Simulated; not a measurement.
# Hf2In2Te8, PBE: a self-consistent calculation at fixed positions

Program: an electronic-structure code (development build), plane waves with its own PAW datasets. The cell is disordered. It was generated, and needn't be a real material.

## Input

Lengths are in Å, energies in eV and positions fractional. Keys for the starting density, mixing and convergence are left out.

```yaml
crystal:
  lattice:
    - [8.441643, -0.168949, 0.410874]
    - [-0.555007, 7.068771, -1.161937]
    - [-0.911507, 2.114395, 5.885867]
  atoms:
    - { symbol: Hf, position: [0.061398, 0.492551, 0.484998] }
    - { symbol: Hf, position: [0.345768, 0.740349, 0.030206] }
    - { symbol: In, position: [0.038829, 0.325994, 0.020373] }
    - { symbol: In, position: [0.930558, 0.896521, 0.191667] }
    - { symbol: Te, position: [0.363837, 0.295765, 0.289972] }
    - { symbol: Te, position: [0.539617, 0.014898, 0.637976] }
    - { symbol: Te, position: [0.724085, 0.515204, 0.159495] }
    - { symbol: Te, position: [0.170953, 0.978054, 0.578342] }
    - { symbol: Te, position: [0.727717, 0.379075, 0.725622] }
    - { symbol: Te, position: [0.615653, 0.095422, 0.122588] }
    - { symbol: Te, position: [0.447055, 0.613243, 0.55769] }
    - { symbol: Te, position: [0.843077, 0.800175, 0.719115] }
kpoints:
  mp_grid: { grid: [2, 3, 3], shift: [0.0, 0.5, 0.5] }
magnetization:
  spin_polarized: false
scf:
  occupations: { method: fermi_dirac }
  lower_state_search: "off"
hamiltonian:
  pseudopotentials: { kind: paw }
  xc: pbe
basis:
  ecutwfc: 420
```

## Result

- Free energy: -98473.9911 eV per cell, -8206.1659 eV per atom (its zero depends on the PAW datasets)
- Energy extrapolated to zero smearing: -98473.8186 eV per cell
- Valence electrons: 206
- k-points at the start of the run: 10
- Spin: not polarised

Electrons near each atom are the smooth valence density's integral over a sphere (radii in Å: Hf 1.40, In 1.40, Te 1.40). The spheres may overlap, only waves up to 11 Å⁻¹ are summed, and the values aren't ionic charges.

| Atom | Electrons |
|---|---|
| Hf 1 | 23.55 |
| Hf 2 | 23.52 |
| In 3 | 11.36 |
| In 4 | 11.35 |
| Te 5 | 14.06 |
| Te 6 | 14.03 |
| Te 7 | 14.01 |
| Te 8 | 14.00 |
| Te 9 | 14.06 |
| Te 10 | 14.04 |
| Te 11 | 14.02 |
| Te 12 | 14.02 |

Long-wave Fourier components of the smooth valence density, as its integral over the cell times exp(-iG·r), in electrons:

| h k l | d, Å | Re | Im |
|---|---|---|---|
| 1 0 0 | 8.374 | -6.96 | -1.14 |
| 0 1 0 | 7.028 | -16.1 | 12.6 |
| 0 0 1 | 6.182 | -10.1 | -3.93 |
| 1 -1 0 | 5.629 | -24.5 | 1.45 |
| 1 0 -1 | 5.196 | -0.05 | 11.7 |
| 1 1 0 | 5.167 | -3.60 | -0.77 |
| 0 1 1 | 5.123 | -2.90 | 13.6 |
| 1 0 1 | 4.777 | -23.4 | 13.8 |
| 1 -1 -1 | 4.661 | -11.0 | 19.3 |
| 0 1 -1 | 4.274 | 22.5 | -4.18 |
| 2 0 0 | 4.187 | 7.65 | 3.19 |
| 1 1 1 | 4.128 | 36.8 | -9.15 |
| 1 1 -1 | 3.819 | 7.99 | -15.2 |
| 1 -1 1 | 3.795 | -6.00 | 0.84 |

This state isn't known to be the ground state.
